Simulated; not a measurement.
# Cl8Pa2, PBE: a self-consistent calculation at fixed positions

Program: an electronic-structure code (development build), plane waves with its own PAW datasets. The cell is a known structure type with other elements put in, at an estimated volume. It was generated, and needn't be a real material.

## Input

Lengths are in Å, energies in eV and positions fractional. Keys for the starting density, mixing and convergence are left out.

```yaml
crystal:
  lattice:
    - [-4.184232, 4.184232, 3.773111]
    - [4.184232, -4.184232, 3.773111]
    - [4.184232, 4.184232, -3.773111]
  atoms:
    - { symbol: Cl, position: [0.361, 0.804, 0.557] }
    - { symbol: Cl, position: [0.804, 0.747, 0.443] }
    - { symbol: Cl, position: [0.747, 0.804, 0.943] }
    - { symbol: Cl, position: [0.804, 0.361, 0.057] }
    - { symbol: Cl, position: [0.639, 0.196, 0.443] }
    - { symbol: Cl, position: [0.196, 0.639, 0.943] }
    - { symbol: Cl, position: [0.253, 0.196, 0.057] }
    - { symbol: Cl, position: [0.196, 0.253, 0.557] }
    - { symbol: Pa, position: [0.125, 0.875, 0.25] }
    - { symbol: Pa, position: [0.875, 0.125, 0.75] }
kpoints:
  mp_grid: { grid: [3, 3, 3], shift: [0.0, 0.0, 0.0] }
magnetization:
  spin_polarized: false
scf:
  occupations: { method: fermi_dirac }
  lower_state_search: "off"
hamiltonian:
  pseudopotentials: { kind: paw }
  xc: pbe
basis:
  ecutwfc: 420
```

## Result

- Free energy: -35950.1297 eV per cell, -3595.0130 eV per atom (its zero depends on the PAW datasets)
- Energy extrapolated to zero smearing: -35949.8456 eV per cell
- Valence electrons: 82
- k-points at the start of the run: 6
- Spin: not polarised

Electrons near each atom are the smooth valence density's integral over a sphere (radii in Å: Cl 1.28, Pa 1.40). The spheres may overlap, only waves up to 11 Å⁻¹ are summed, and the values aren't ionic charges.

| Atom | Electrons |
|---|---|
| Cl 1 | 6.26 |
| Cl 2 | 6.26 |
| Cl 3 | 6.26 |
| Cl 4 | 6.26 |
| Cl 5 | 6.26 |
| Cl 6 | 6.26 |
| Cl 7 | 6.26 |
| Cl 8 | 6.26 |
| Pa 9 | 9.67 |
| Pa 10 | 9.67 |

Long-wave Fourier components of the smooth valence density, as its integral over the cell times exp(-iG·r), in electrons:

| h k l | d, Å | Re | Im |
|---|---|---|---|
| 0 1 0 | 5.604 | 13.1 | 0.00 |
| 0 1 -1 | 5.604 | -13.1 | 0.00 |
| 1 0 0 | 5.604 | 13.1 | 0.00 |
| 1 0 -1 | 5.604 | 13.1 | 0.00 |
| 1 -1 1 | 4.184 | -19.2 | 0.00 |
| 1 -1 -1 | 4.184 | 19.2 | 0.00 |
| 0 1 1 | 3.353 | -1.47 | 0.00 |
| 0 1 -2 | 3.353 | 1.47 | 0.00 |
| 1 0 1 | 3.353 | 1.47 | 0.00 |
| 1 0 -2 | 3.353 | 1.47 | 0.00 |
| 1 -2 0 | 3.353 | 1.47 | 0.00 |
| 1 -2 1 | 3.353 | 1.47 | 0.00 |
| 2 -1 0 | 3.353 | 1.47 | 0.00 |
| 2 -1 -1 | 3.353 | -1.47 | 0.00 |

This state isn't known to be the ground state.
